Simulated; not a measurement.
# Ti2Sb4, r2SCAN +U: a self-consistent calculation at fixed positions

Program: an electronic-structure code (development build), plane waves with its own PAW datasets. The cell is a known structure type with other elements put in, at an estimated volume. It was generated, and needn't be a real material.

## Input

Lengths are in Å, energies in eV and positions fractional. Keys for the starting density, mixing and convergence are left out.

```yaml
crystal:
  lattice:
    - [4.71731424, 0.0, 0.0]
    - [0.0, 3.97005329, 0.0]
    - [-1.72148042, 0.0, 8.4199664]
  atoms:
    - { symbol: Ti, position: [0.41978, 0.25, 0.2847] }
    - { symbol: Ti, position: [0.58022, 0.75, 0.7153] }
    - { symbol: Sb, position: [0.82881, 0.25, 0.02234] }
    - { symbol: Sb, position: [0.17119, 0.75, 0.97766] }
    - { symbol: Sb, position: [0.0391, 0.25, 0.6047] }
    - { symbol: Sb, position: [0.9609, 0.75, 0.3953] }
kpoints:
  mp_grid: { grid: [4, 5, 2], shift: [0.0, 0.5, 0.0] }
magnetization:
  spin_polarized: false
scf:
  occupations: { method: fermi_dirac, width: 0.0242 }
  lower_state_search: "off"
hamiltonian:
  pseudopotentials: { kind: paw }
  xc: r2scan
  hubbard:
    projectors: all-electron-ortho-atomic
    sites: [{ species: Ti, l: d, u_eff: 5.0 }]
basis:
  ecutwfc: 500
```

## Result

- Free energy: -30995.9382 eV per cell, -5165.9897 eV per atom (its zero depends on the PAW datasets)
- Energy extrapolated to zero smearing: -30995.9362 eV per cell
- Valence electrons: 84
- k-points at the start of the run: 18
- Spin: not polarised

Electrons near each atom are the smooth valence density's integral over a sphere (radii in Å: Ti 1.40, Sb 1.40). The spheres may overlap, only waves up to 11 Å⁻¹ are summed, and the values aren't ionic charges.

| Atom | Electrons |
|---|---|
| Ti 1 | 10.38 |
| Ti 2 | 10.38 |
| Sb 3 | 13.28 |
| Sb 4 | 13.28 |
| Sb 5 | 13.29 |
| Sb 6 | 13.29 |

Eigenvalues of the Hubbard occupation matrices (for one spin):

- Ti 1 3d: 0.06 0.08 0.10 0.12 0.95
- Ti 2 3d: 0.06 0.08 0.10 0.12 0.95

Long-wave Fourier components of the smooth valence density, as its integral over the cell times exp(-iG·r), in electrons:

| h k l | d, Å | Re | Im |
|---|---|---|---|
| 0 0 1 | 8.420 | 0.78 | 0.00 |
| 1 0 0 | 4.622 | 17.5 | 0.00 |
| 1 0 -1 | 4.444 | -1.05 | 0.00 |
| 0 0 2 | 4.210 | 10.8 | 0.00 |
| 1 0 1 | 3.747 | -5.25 | 0.00 |
| 0 1 1 | 3.591 | -6.41 | 0.00 |
| 0 1 -1 | 3.591 | 6.41 | 0.00 |
| 1 0 -2 | 3.478 | 23.0 | 0.00 |
| 1 1 0 | 3.011 | 4.45 | 0.00 |
| 1 -1 0 | 3.011 | -4.45 | 0.00 |
| 1 1 -1 | 2.961 | -1.20 | 0.00 |
| 1 -1 -1 | 2.961 | 1.20 | 0.00 |
| 0 1 2 | 2.888 | -15.6 | 0.00 |
| 0 1 -2 | 2.888 | 15.6 | 0.00 |

This state isn't known to be the ground state.
